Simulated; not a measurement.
# Pd3Ca3Pb2Os, r2SCAN: a self-consistent calculation at fixed positions

Program: an electronic-structure code (development build), plane waves with its own PAW datasets. The cell is a crystal's, with a point defect. It was generated, and needn't be a real material.

## Input

Lengths are in Å, energies in eV and positions fractional. Keys for the starting density, mixing and convergence are left out.

```yaml
crystal:
  lattice:
    - [7.521652, -0.001525, 0.007312]
    - [-3.762147, 6.525612, 0.0009]
    - [0.003619, 0.002604, 3.721273]
  atoms:
    - { symbol: Pd, position: [0.333047, 0.689112, 0.068959] }
    - { symbol: Pd, position: [0.667981, 0.321507, 0.032344] }
    - { symbol: Ca, position: [0.580063, 0.008907, 0.564545] }
    - { symbol: Ca, position: [0.345692, 0.40011, 0.49049] }
    - { symbol: Ca, position: [0.015302, 0.625275, 0.429774] }
    - { symbol: Pb, position: [0.2615, 0.997551, 0.046633] }
    - { symbol: Os, position: [0.754871, 0.759449, 0.038253] }
    - { symbol: Pb, position: [0.019769, 0.289753, 0.927673] }
    - { symbol: Pd, position: [0.983978, 0.020407, 0.48712] }
kpoints:
  mp_grid: { grid: [3, 3, 5], shift: [0.0, 0.0, 0.5] }
magnetization:
  spin_polarized: false
scf:
  occupations: { method: fermi_dirac, width: 0.0481 }
  lower_state_search: "off"
hamiltonian:
  pseudopotentials: { kind: paw }
  xc: r2scan
basis:
  ecutwfc: 500
```

## Result

- Free energy: -61661.2014 eV per cell, -6851.2446 eV per atom (its zero depends on the PAW datasets)
- Energy extrapolated to zero smearing: -61661.1766 eV per cell
- Valence electrons: 128
- k-points at the start of the run: 23
- Spin: not polarised

Electrons near each atom are the smooth valence density's integral over a sphere (radii in Å: Pd 1.40, Ca 1.40, Pb 1.40, Os 1.40). The spheres may overlap, only waves up to 11 Å⁻¹ are summed, and the values aren't ionic charges.

| Atom | Electrons |
|---|---|
| Pd 1 | 17.52 |
| Pd 2 | 17.34 |
| Ca 3 | 8.65 |
| Ca 4 | 8.66 |
| Ca 5 | 8.69 |
| Pb 6 | 12.32 |
| Os 7 | 14.58 |
| Pb 8 | 12.39 |
| Pd 9 | 17.64 |

Long-wave Fourier components of the smooth valence density, as its integral over the cell times exp(-iG·r), in electrons:

| h k l | d, Å | Re | Im |
|---|---|---|---|
| 0 1 0 | 6.525 | 8.43 | 1.56 |
| 1 -1 0 | 6.518 | 1.80 | 4.57 |
| 1 0 0 | 6.516 | 7.70 | -1.35 |
| 1 -2 0 | 3.766 | 18.7 | -6.09 |
| 1 1 0 | 3.765 | 15.6 | -2.78 |
| 2 -1 0 | 3.761 | 27.4 | 11.2 |
| 0 0 1 | 3.721 | 21.0 | -11.4 |
| 0 2 0 | 3.262 | -5.89 | 2.26 |
| 2 -2 0 | 3.259 | 7.28 | 10.1 |
| 2 0 0 | 3.258 | -3.67 | 1.61 |
| 1 0 1 | 3.235 | -17.6 | 5.29 |
| 0 1 1 | 3.234 | -2.00 | 6.79 |
| 1 -1 1 | 3.233 | -20.6 | -4.50 |
| 0 1 -1 | 3.231 | -22.1 | 0.44 |

This state isn't known to be the ground state.
